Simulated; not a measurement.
# Ru, PBEsol: a self-consistent calculation at fixed positions

Program: an electronic-structure code (development build), plane waves with its own PAW datasets. The cell is a known structure type with other elements put in, at an estimated volume. It was generated, and needn't be a real material.

## Input

Lengths are in Å, energies in eV and positions fractional. Keys for the starting density, mixing and convergence are left out.

```yaml
crystal:
  lattice:
    - [0.0, 1.81433, 1.81433]
    - [1.81433, 0.0, 1.81433]
    - [1.81433, 1.81433, 0.0]
  atoms:
    - { symbol: Ru, position: [0.0, 0.0, 0.0] }
kpoints:
  mp_grid: { grid: [8, 8, 8], shift: [0.0, 0.0, 0.0] }
magnetization:
  spin_polarized: false
scf:
  occupations: { method: gaussian, width: 0.01 }
  lower_state_search: "off"
hamiltonian:
  pseudopotentials: { kind: paw }
  xc: pbesol
basis:
  ecutwfc: 420
```

## Result

- Free energy: -5816.2321 eV per cell, -5816.2321 eV per atom (its zero depends on the PAW datasets)
- Energy extrapolated to zero smearing: -5816.2319 eV per cell
- Valence electrons: 16
- k-points at the start of the run: 29
- Spin: not polarised

Electrons near each atom are the smooth valence density's integral over a sphere (radii in Å: Ru 1.40). The spheres may overlap, only waves up to 11 Å⁻¹ are summed, and the values aren't ionic charges.

| Atom | Electrons |
|---|---|
| Ru 1 | 15.94 |

Long-wave Fourier components of the smooth valence density, as its integral over the cell times exp(-iG·r), in electrons:

| h k l | d, Å | Re | Im |
|---|---|---|---|
| 0 0 1 | 2.095 | 6.18 | 0.00 |
| 0 1 0 | 2.095 | 6.18 | 0.00 |
| 1 0 0 | 2.095 | 6.18 | 0.00 |
| 1 1 1 | 2.095 | 6.18 | 0.00 |
| 0 1 1 | 1.814 | 4.79 | 0.00 |
| 1 0 1 | 1.814 | 4.79 | 0.00 |
| 1 1 0 | 1.814 | 4.79 | 0.00 |
| 0 1 -1 | 1.283 | 1.87 | 0.00 |
| 1 0 -1 | 1.283 | 1.87 | 0.00 |
| 1 1 2 | 1.283 | 1.87 | 0.00 |
| 1 2 1 | 1.283 | 1.87 | 0.00 |
| 1 -1 0 | 1.283 | 1.87 | 0.00 |
| 2 1 1 | 1.283 | 1.87 | 0.00 |
| 0 1 2 | 1.094 | 0.85 | 0.00 |

This state isn't known to be the ground state.
